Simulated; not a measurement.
# Bi2Cd2Br2V4, PBE: a self-consistent calculation at fixed positions

Program: an electronic-structure code (development build), plane waves with its own PAW datasets. The cell is a known structure type with other elements put in, then strained and with its atoms displaced. It was generated, and needn't be a real material.

## Input

Lengths are in Å, energies in eV and positions fractional. Keys for the starting density, mixing and convergence are left out.

```yaml
crystal:
  lattice:
    - [0.042558, 3.884849, 0.002627]
    - [6.273014, -1.873596, 0.043328]
    - [0.107686, -0.004376, -9.30069]
  atoms:
    - { symbol: Bi, position: [0.298083, 0.589478, 0.312388] }
    - { symbol: Bi, position: [0.736235, 0.428015, 0.689104] }
    - { symbol: Cd, position: [0.007549, 0.973315, 0.500523] }
    - { symbol: Cd, position: [0.015554, 0.983267, 0.004865] }
    - { symbol: Br, position: [0.648565, 0.273181, 0.085664] }
    - { symbol: Br, position: [0.336589, 0.713293, 0.92764] }
    - { symbol: V, position: [0.888252, 0.829909, 0.259268] }
    - { symbol: V, position: [0.093025, 0.16905, 0.745237] }
    - { symbol: V, position: [0.353271, 0.722298, 0.552129] }
    - { symbol: V, position: [0.627102, 0.27085, 0.43784] }
kpoints:
  mp_grid: { grid: [5, 3, 2], shift: [0.5, 0.0, 0.0] }
magnetization:
  spin_polarized: false
scf:
  occupations: { method: fermi_dirac }
  lower_state_search: "off"
hamiltonian:
  pseudopotentials: { kind: paw }
  xc: pbe
basis:
  ecutwfc: 420
```

## Result

- Free energy: -58507.2674 eV per cell, -5850.7267 eV per atom (its zero depends on the PAW datasets)
- Energy extrapolated to zero smearing: -58506.9658 eV per cell
- Valence electrons: 136
- k-points at the start of the run: 16
- Spin: not polarised

Electrons near each atom are the smooth valence density's integral over a sphere (radii in Å: Bi 1.40, Cd 1.40, Br 1.40, V 1.40). The spheres may overlap, only waves up to 11 Å⁻¹ are summed, and the values aren't ionic charges.

| Atom | Electrons |
|---|---|
| Bi 1 | 13.28 |
| Bi 2 | 13.16 |
| Cd 3 | 19.24 |
| Cd 4 | 18.93 |
| Br 5 | 6.02 |
| Br 6 | 6.08 |
| V 7 | 12.27 |
| V 8 | 12.04 |
| V 9 | 12.17 |
| V 10 | 11.87 |

Long-wave Fourier components of the smooth valence density, as its integral over the cell times exp(-iG·r), in electrons:

| h k l | d, Å | Re | Im |
|---|---|---|---|
| 0 0 1 | 9.301 | -23.4 | -1.65 |
| 0 1 0 | 6.293 | 19.0 | 6.01 |
| 0 1 1 | 5.223 | 26.2 | -3.12 |
| 0 1 -1 | 5.201 | -8.66 | -0.67 |
| 0 0 2 | 4.651 | 17.6 | 0.15 |
| 0 1 2 | 3.748 | 27.8 | 4.20 |
| 1 0 0 | 3.735 | 25.1 | -1.91 |
| 0 1 -2 | 3.732 | 32.4 | 5.37 |
| 1 -1 0 | 3.689 | 23.2 | -5.52 |
| 1 0 1 | 3.466 | 10.2 | 2.53 |
| 1 0 -1 | 3.465 | 6.16 | -3.36 |
| 1 -1 -1 | 3.432 | 6.72 | 1.79 |
| 1 -1 1 | 3.426 | 9.11 | -0.94 |
| 0 2 0 | 3.147 | 4.01 | 5.26 |

This state isn't known to be the ground state.
